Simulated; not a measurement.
# TeTm, PBE: a self-consistent calculation at fixed positions

Program: an electronic-structure code (development build), plane waves with its own PAW datasets. The cell matches entry 1539394 of the Crystallography Open Database, at 0.867 times its volume per atom.

## Input

Lengths are in Å, energies in eV and positions fractional. Keys for the starting density, mixing and convergence are left out.

```yaml
crystal:
  lattice:
    - [0.0, 3.021561, 3.021561]
    - [3.021561, 0.0, 3.021561]
    - [3.021561, 3.021561, 0.0]
  atoms:
    - { symbol: Te, position: [0.0, 0.0, 0.0] }
    - { symbol: Tm, position: [0.5, 0.5, 0.5] }
kpoints:
  mp_grid: { grid: [5, 5, 5], shift: [0.0, 0.0, 0.0] }
magnetization:
  spin_polarized: false
scf:
  occupations: { method: fermi_dirac }
  lower_state_search: "off"
hamiltonian:
  pseudopotentials: { kind: paw }
  xc: pbe
basis:
  ecutwfc: 420
```

## Result

- Free energy: -19894.3913 eV per cell, -9947.1957 eV per atom (its zero depends on the PAW datasets)
- Energy extrapolated to zero smearing: -19894.2133 eV per cell
- Valence electrons: 39
- k-points at the start of the run: 10
- Spin: not polarised

Electrons near each atom are the smooth valence density's integral over a sphere (radii in Å: Te 1.40, Tm 1.40). The spheres may overlap, only waves up to 11 Å⁻¹ are summed, and the values aren't ionic charges.

| Atom | Electrons |
|---|---|
| Te 1 | 14.33 |
| Tm 2 | 20.95 |

Long-wave Fourier components of the smooth valence density, as its integral over the cell times exp(-iG·r), in electrons:

| h k l | d, Å | Re | Im |
|---|---|---|---|
| 0 1 0 | 3.489 | -6.44 | 0.00 |
| 1 0 0 | 3.489 | -6.44 | 0.00 |
| 0 0 1 | 3.489 | -6.44 | 0.00 |
| 1 1 1 | 3.489 | -6.44 | 0.00 |
| 0 1 1 | 3.022 | 25.3 | 0.00 |
| 1 0 1 | 3.022 | 25.3 | 0.00 |
| 1 1 0 | 3.022 | 25.3 | 0.00 |
| 1 -1 0 | 2.137 | 18.9 | 0.00 |
| 0 1 -1 | 2.137 | 18.9 | 0.00 |
| 1 0 -1 | 2.137 | 18.9 | 0.00 |
| 1 2 1 | 2.137 | 18.9 | 0.00 |
| 2 1 1 | 2.137 | 18.9 | 0.00 |
| 1 1 2 | 2.137 | 18.9 | 0.00 |
| 0 1 2 | 1.822 | -5.42 | 0.00 |

This state isn't known to be the ground state.
